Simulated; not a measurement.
# Ni4Fe4P4, RPBE: a self-consistent calculation at fixed positions

Program: an electronic-structure code (development build), plane waves with its own PAW datasets. The cell is a slab in vacuum. It was generated, and needn't be a real material.

## Input

Lengths are in Å, energies in eV and positions fractional. Keys for the starting density, mixing and convergence are left out.

```yaml
crystal:
  lattice:
    - [5.933244, 0.0, 0.0]
    - [0.022617, -3.655753, 0.0]
    - [0.0, 0.0, 22.49302542]
  atoms:
    - { symbol: Ni, position: [0.974838, 0.968416, 0.37789492] }
    - { symbol: Ni, position: [0.015771, 0.985021, 0.54578251] }
    - { symbol: Ni, position: [0.995574, 0.468887, 0.45823002] }
    - { symbol: Ni, position: [0.995043, 0.49239, 0.62210508] }
    - { symbol: Fe, position: [0.779046, 0.975725, 0.46015782] }
    - { symbol: Fe, position: [0.76395, 0.964964, 0.62101459] }
    - { symbol: Fe, position: [0.214876, 0.487727, 0.38749021] }
    - { symbol: Fe, position: [0.264583, 0.489855, 0.53523887] }
    - { symbol: P, position: [0.243413, 0.000223, 0.46239877] }
    - { symbol: P, position: [0.243456, 0.013776, 0.61413998] }
    - { symbol: P, position: [0.764593, 0.483289, 0.37805705] }
    - { symbol: P, position: [0.764725, 0.491707, 0.53452224] }
kpoints:
  mp_grid: { grid: [3, 5, 1], shift: [0.5, 0.5, 0.0] }
magnetization:
  spin_polarized: false
scf:
  occupations: { method: fermi_dirac }
  lower_state_search: "off"
hamiltonian:
  pseudopotentials: { kind: paw }
  xc: rpbe
efield:
  axis: 3
  dipole_correction: true
  amplitude: 0.235
basis:
  ecutwfc: 420
```

## Result

- Free energy: -44347.3734 eV per cell, -3695.6144 eV per atom (its zero depends on the PAW datasets)
- Energy extrapolated to zero smearing: -44346.9169 eV per cell
- Valence electrons: 156
- k-points at the start of the run: 8
- Spin: not polarised

Electrons near each atom are the smooth valence density's integral over a sphere (radii in Å: Ni 1.38, Fe 1.40, P 1.39). The spheres may overlap, only waves up to 11 Å⁻¹ are summed, and the values aren't ionic charges.

| Atom | Electrons |
|---|---|
| Ni 1 | 18.32 |
| Ni 2 | 18.78 |
| Ni 3 | 19.04 |
| Ni 4 | 18.05 |
| Fe 5 | 16.12 |
| Fe 6 | 15.55 |
| Fe 7 | 15.87 |
| Fe 8 | 15.85 |
| P 9 | 4.88 |
| P 10 | 4.80 |
| P 11 | 4.71 |
| P 12 | 4.83 |

Long-wave Fourier components of the smooth valence density, as the integral over the cell of the density times exp(-iG·r), in electrons:

| h k l | d, Å | Re | Im |
|---|---|---|---|
| 0 0 1 | 22.493 | -131 | 0.30 |
| 0 0 2 | 11.246 | 71.3 | 0.12 |
| 0 0 3 | 7.498 | -7.01 | -1.33 |
| 1 0 0 | 5.933 | 73.0 | 2.03 |
| 1 0 1 | 5.737 | -67.6 | -2.12 |
| 1 0 -1 | 5.737 | -54.0 | 1.27 |
| 0 0 4 | 5.623 | -31.7 | 2.63 |
| 1 0 2 | 5.248 | 38.6 | -0.25 |
| 1 0 -2 | 5.248 | 23.2 | -5.98 |
| 1 0 3 | 4.653 | 0.99 | 2.53 |
| 1 0 -3 | 4.653 | 1.16 | 9.02 |
| 0 0 5 | 4.499 | 33.7 | -2.94 |
| 1 0 4 | 4.081 | -34.1 | -2.41 |
| 1 0 -4 | 4.081 | -6.02 | -8.35 |

This state isn't known to be the ground state. Spin polarisation was switched off, and a magnetic state may lie much lower.
